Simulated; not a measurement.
# CeAl2Ge2, a composed functional: a self-consistent calculation at fixed positions

Program: an electronic-structure code (development build), plane waves with its own PAW datasets. The cell is a crystal's, with a point defect. It was generated, and needn't be a real material.

## Input

Lengths are in Å, energies in eV and positions fractional. Keys for the starting density, mixing and convergence are left out.

```yaml
crystal:
  lattice:
    - [2.049368, 3.605754, 0.035933]
    - [-2.127505, 3.650867, 0.036028]
    - [-0.000161, 0.070142, 7.305931]
  atoms:
    - { symbol: Ce, position: [0.923974, 0.038247, 0.994426] }
    - { symbol: Al, position: [0.307172, 0.352479, 0.752943] }
    - { symbol: Ge, position: [0.634355, 0.662341, 0.25059] }
    - { symbol: Al, position: [0.318082, 0.355538, 0.355658] }
    - { symbol: Ge, position: [0.736426, 0.659942, 0.60307] }
kpoints:
  mp_grid: { grid: [5, 5, 3], shift: [0.5, 0.5, 0.5] }
magnetization:
  spin_polarized: false
scf:
  occupations: { method: fermi_dirac }
  lower_state_search: "off"
hamiltonian:
  pseudopotentials: { kind: paw }
  xc:
    exchange: { pbe: { weight: 1.0, kappa: 1.273, mu: 0.1328 } }
    correlation: lda
basis:
  ecutwfc: 420
```

## Result

- Free energy: -16208.2865 eV per cell, -3241.6573 eV per atom (its zero depends on the PAW datasets)
- Energy extrapolated to zero smearing: -16208.1413 eV per cell
- Valence electrons: 46
- k-points at the start of the run: 38
- Spin: not polarised

Electrons near each atom are the smooth valence density's integral over a sphere (radii in Å: Ce 1.40, Al 1.40, Ge 1.40). The spheres may overlap, only waves up to 11 Å⁻¹ are summed, and the values aren't ionic charges.

| Atom | Electrons |
|---|---|
| Ce 1 | 9.42 |
| Al 2 | 2.26 |
| Ge 3 | 13.25 |
| Al 4 | 2.11 |
| Ge 5 | 13.03 |

Long-wave Fourier components of the smooth valence density, as its integral over the cell times exp(-iG·r), in electrons:

| h k l | d, Å | Re | Im |
|---|---|---|---|
| 0 0 1 | 7.305 | -1.75 | -4.29 |
| 0 1 0 | 3.654 | -6.70 | 15.2 |
| 0 0 2 | 3.652 | -3.02 | -8.91 |
| 1 1 0 | 3.627 | -6.73 | -13.7 |
| 1 0 0 | 3.586 | -3.45 | 19.6 |
| 0 1 1 | 3.280 | 13.4 | -5.73 |
| 1 1 1 | 3.274 | 5.46 | 3.93 |
| 0 1 -1 | 3.255 | 5.92 | -9.91 |
| 1 0 1 | 3.232 | 6.98 | 1.01 |
| 1 1 -1 | 3.224 | 17.7 | 7.71 |
| 1 0 -1 | 3.207 | 3.73 | -11.6 |
| 1 1 2 | 2.599 | -1.21 | 14.6 |
| 0 1 2 | 2.595 | 14.3 | -1.52 |
| 1 0 2 | 2.572 | 17.3 | -1.75 |

This state isn't known to be the ground state.
